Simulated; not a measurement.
# Mo2Rh6, r2SCAN: a self-consistent calculation at fixed positions

Program: an electronic-structure code (development build), plane waves with its own PAW datasets. The cell is a slab in vacuum. It was generated, and needn't be a real material.

## Input

Lengths are in Å, energies in eV and positions fractional. Keys for the starting density, mixing and convergence are left out.

```yaml
crystal:
  lattice:
    - [6.818908, 0.0, 0.0]
    - [-2.035522, 5.03769, 0.0]
    - [0.0, 0.0, 19.16588892]
  atoms:
    - { symbol: Mo, position: [0.802556, 0.416483, 0.46148971], spin: 2.0 }
    - { symbol: Mo, position: [0.419554, 0.694776, 0.4530789], spin: -2.0 }
    - { symbol: Rh, position: [0.596067, 0.033243, 0.55650374], spin: 1.0 }
    - { symbol: Rh, position: [0.387302, 0.18797, 0.44349626], spin: -1.0 }
    - { symbol: Rh, position: [0.567661, 0.558654, 0.54386074], spin: 1.0 }
    - { symbol: Rh, position: [0.122045, 0.219384, 0.49890783], spin: -1.0 }
    - { symbol: Rh, position: [0.832851, 0.947043, 0.4487874], spin: 1.0 }
    - { symbol: Rh, position: [0.114581, 0.76856, 0.52429816], spin: -1.0 }
kpoints:
  mp_grid: { grid: [3, 4, 1], shift: [0.0, 0.5, 0.0] }
magnetization:
  spin_polarized: true
scf:
  occupations: { method: fermi_dirac, width: 0.032 }
hamiltonian:
  pseudopotentials: { kind: paw }
  xc: r2scan
efield:
  axis: 3
  dipole_correction: true
basis:
  ecutwfc: 500
```

## Result

- Free energy: -48413.6268 eV per cell, -6051.7033 eV per atom (its zero depends on the PAW datasets)
- Energy extrapolated to zero smearing: -48413.6130 eV per cell
- Valence electrons: 130
- k-points at the start of the run: 6
- Spin: collinear
- Total spin moment of the cell: about 1.2 μB

Electrons near each atom are the smooth valence density's integral over a sphere (radii in Å: Mo 1.40, Rh 1.40). The spheres may overlap, only waves up to 11 Å⁻¹ are summed, and the values aren't ionic charges. The spin moments are the program's own, from other spheres that don't overlap.

| Atom | Electrons | Spin moment, μB |
|---|---|---|
| Mo 1 | 12.47 | 0.76 |
| Mo 2 | 12.68 | 0.08 |
| Rh 3 | 16.10 | 0.31 |
| Rh 4 | 16.53 | -0.26 |
| Rh 5 | 16.41 | -0.05 |
| Rh 6 | 16.80 | -0.17 |
| Rh 7 | 16.47 | 0.07 |
| Rh 8 | 16.18 | 0.11 |

Long-wave Fourier components of the smooth valence density, as the integral over the cell of the density times exp(-iG·r), in electrons:

| h k l | d, Å | Re | Im |
|---|---|---|---|
| 0 0 1 | 19.166 | -123 | -5.59 |
| 0 0 2 | 9.583 | 105 | 9.90 |
| 0 0 3 | 6.389 | -79.4 | -12.1 |
| 1 0 0 | 6.322 | -14.5 | 3.23 |
| 1 0 1 | 6.004 | 11.2 | -5.00 |
| 1 0 -1 | 6.004 | 13.9 | 0.25 |
| 1 0 2 | 5.277 | -4.76 | 4.85 |
| 1 0 -2 | 5.277 | -9.39 | -4.83 |
| 0 1 0 | 5.038 | 10.7 | -1.41 |
| 1 -1 0 | 4.945 | 9.83 | 0.61 |
| 0 1 1 | 4.872 | -13.7 | -0.10 |
| 0 1 -1 | 4.872 | -5.59 | 2.61 |
| 0 0 4 | 4.792 | 50.6 | 12.1 |
| 1 -1 1 | 4.788 | -9.79 | -4.94 |

This state isn't known to be the ground state.
